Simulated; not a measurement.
# CH4, PBE: a self-consistent calculation at fixed positions

Program: an electronic-structure code (development build), plane waves with its own PAW datasets. The system is an isolated atom, molecule or cluster in a periodic box.

## Input

Lengths are in Å, energies in eV and positions fractional. Keys for the starting density, mixing and convergence are left out.

```yaml
crystal:
  lattice:
    - [9.984296, 0.0, 0.0]
    - [0.0, 10.055765, 0.0]
    - [0.0, 0.0, 10.259441]
  atoms:
    - { symbol: C, position: [0.504853229, 0.513448545, 0.481863325] }
    - { symbol: H, position: [0.565602976, 0.576617097, 0.414977681] }
    - { symbol: H, position: [0.426413544, 0.572784725, 0.517860287] }
    - { symbol: H, position: [0.493280286, 0.423382903, 0.471513817] }
    - { symbol: H, position: [0.573586456, 0.522996045, 0.585022319] }
kpoints:
  mp_grid: { grid: [1, 1, 1], shift: [0.0, 0.0, 0.0] }
magnetization:
  spin_polarized: false
scf:
  occupations: { method: fermi_dirac }
  lower_state_search: "off"
hamiltonian:
  pseudopotentials: { kind: paw }
  xc: pbe
basis:
  ecutwfc: 420
```

## Result

- Free energy: -314.4170 eV per cell, -62.8834 eV per atom (its zero depends on the PAW datasets)
- Energy extrapolated to zero smearing: -314.4170 eV per cell
- Valence electrons: 8
- k-points at the start of the run: 1
- Spin: not polarised

Electrons near each atom are the smooth valence density's integral over a sphere (radii in Å: C 1.06, H 0.66). The spheres may overlap, only waves up to 11 Å⁻¹ are summed, and the values aren't ionic charges.

| Atom | Electrons |
|---|---|
| C 1 | 4.64 |
| H 2 | 0.84 |
| H 3 | 0.92 |
| H 4 | 1.11 |
| H 5 | 0.70 |

Long-wave Fourier components of the smooth valence density, as its integral over the cell times exp(-iG·r), in electrons:

| h k l | d, Å | Re | Im |
|---|---|---|---|
| 0 0 1 | 10.259 | -7.36 | -0.50 |
| 0 1 0 | 10.056 | -7.34 | 0.88 |
| 1 0 0 | 9.984 | -7.37 | 0.46 |
| 0 1 1 | 7.181 | 6.83 | -0.34 |
| 0 1 -1 | 7.181 | 6.69 | -1.20 |
| 1 0 1 | 7.155 | 6.80 | 0.15 |
| 1 0 -1 | 7.155 | 6.78 | -0.85 |
| 1 1 0 | 7.085 | 6.70 | -1.20 |
| 1 -1 0 | 7.085 | 6.84 | 0.31 |
| 1 1 1 | 5.830 | -6.26 | 0.63 |
| 1 1 -1 | 5.830 | -6.16 | 1.36 |
| 1 -1 1 | 5.830 | -6.23 | -0.82 |
| 1 -1 -1 | 5.830 | -6.35 | 0.17 |
| 0 0 2 | 5.130 | 5.74 | 0.87 |

This state isn't known to be the ground state.
